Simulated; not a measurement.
# Ca3Au3Bi3, LDA: a self-consistent calculation at fixed positions

Program: an electronic-structure code (development build), plane waves with its own PAW datasets. The cell is a slab in vacuum. It was generated, and needn't be a real material.

## Input

Lengths are in Å, energies in eV and positions fractional. Keys for the starting density, mixing and convergence are left out.

```yaml
crystal:
  lattice:
    - [4.795845, 0.0, 0.0]
    - [-2.448242, -4.097218, 0.0]
    - [0.0, 0.0, 27.80158783]
  atoms:
    - { symbol: Ca, position: [0.693102, 0.270381, 0.40505553] }
    - { symbol: Ca, position: [0.413345, 0.657325, 0.54831919] }
    - { symbol: Ca, position: [0.105584, 0.001655, 0.69426207] }
    - { symbol: Au, position: [0.702444, 0.277711, 0.30573793] }
    - { symbol: Au, position: [0.421214, 0.659166, 0.45264389] }
    - { symbol: Au, position: [0.101625, 0.038028, 0.59021463] }
    - { symbol: Bi, position: [0.366444, 0.654268, 0.33868132] }
    - { symbol: Bi, position: [0.047586, 0.942556, 0.47736742] }
    - { symbol: Bi, position: [0.785389, 0.338349, 0.62379427] }
kpoints:
  mp_grid: { grid: [5, 5, 1], shift: [0.5, 0.0, 0.0] }
magnetization:
  spin_polarized: false
scf:
  occupations: { method: fermi_dirac }
  lower_state_search: "off"
hamiltonian:
  pseudopotentials: { kind: paw }
  xc: lda
efield:
  axis: 3
  dipole_correction: true
basis:
  ecutwfc: 420
```

## Result

- Free energy: -80173.3191 eV per cell, -8908.1466 eV per atom (its zero depends on the PAW datasets)
- Energy extrapolated to zero smearing: -80173.2508 eV per cell
- Valence electrons: 132
- k-points at the start of the run: 13
- Spin: not polarised

Electrons near each atom are the smooth valence density's integral over a sphere (radii in Å: Ca 1.40, Au 1.40, Bi 1.40). The spheres may overlap, only waves up to 11 Å⁻¹ are summed, and the values aren't ionic charges.

| Atom | Electrons |
|---|---|
| Ca 1 | 8.56 |
| Ca 2 | 8.60 |
| Ca 3 | 8.35 |
| Au 4 | 17.80 |
| Au 5 | 18.01 |
| Au 6 | 17.95 |
| Bi 7 | 12.88 |
| Bi 8 | 12.98 |
| Bi 9 | 12.95 |

Long-wave Fourier components of the smooth valence density, as the integral over the cell of the density times exp(-iG·r), in electrons:

| h k l | d, Å | Re | Im |
|---|---|---|---|
| 0 0 1 | 27.802 | -94.7 | -10.8 |
| 0 0 2 | 13.901 | 20.9 | 5.34 |
| 0 0 3 | 9.267 | 21.8 | 9.54 |
| 0 0 4 | 6.950 | -13.8 | -11.7 |
| 0 0 5 | 5.560 | -6.68 | -8.03 |
| 0 0 6 | 4.634 | 2.82 | 32.9 |
| 1 -1 0 | 4.161 | -2.96 | 2.13 |
| 1 0 0 | 4.117 | -3.11 | -3.64 |
| 1 -1 1 | 4.115 | 6.34 | 15.6 |
| 1 -1 -1 | 4.115 | -15.9 | -27.5 |
| 0 1 0 | 4.097 | 4.27 | -3.29 |
| 1 0 1 | 4.072 | 12.1 | 33.1 |
| 1 0 -1 | 4.072 | -8.26 | -16.1 |
| 0 1 1 | 4.053 | -3.68 | 12.1 |

This state isn't known to be the ground state.
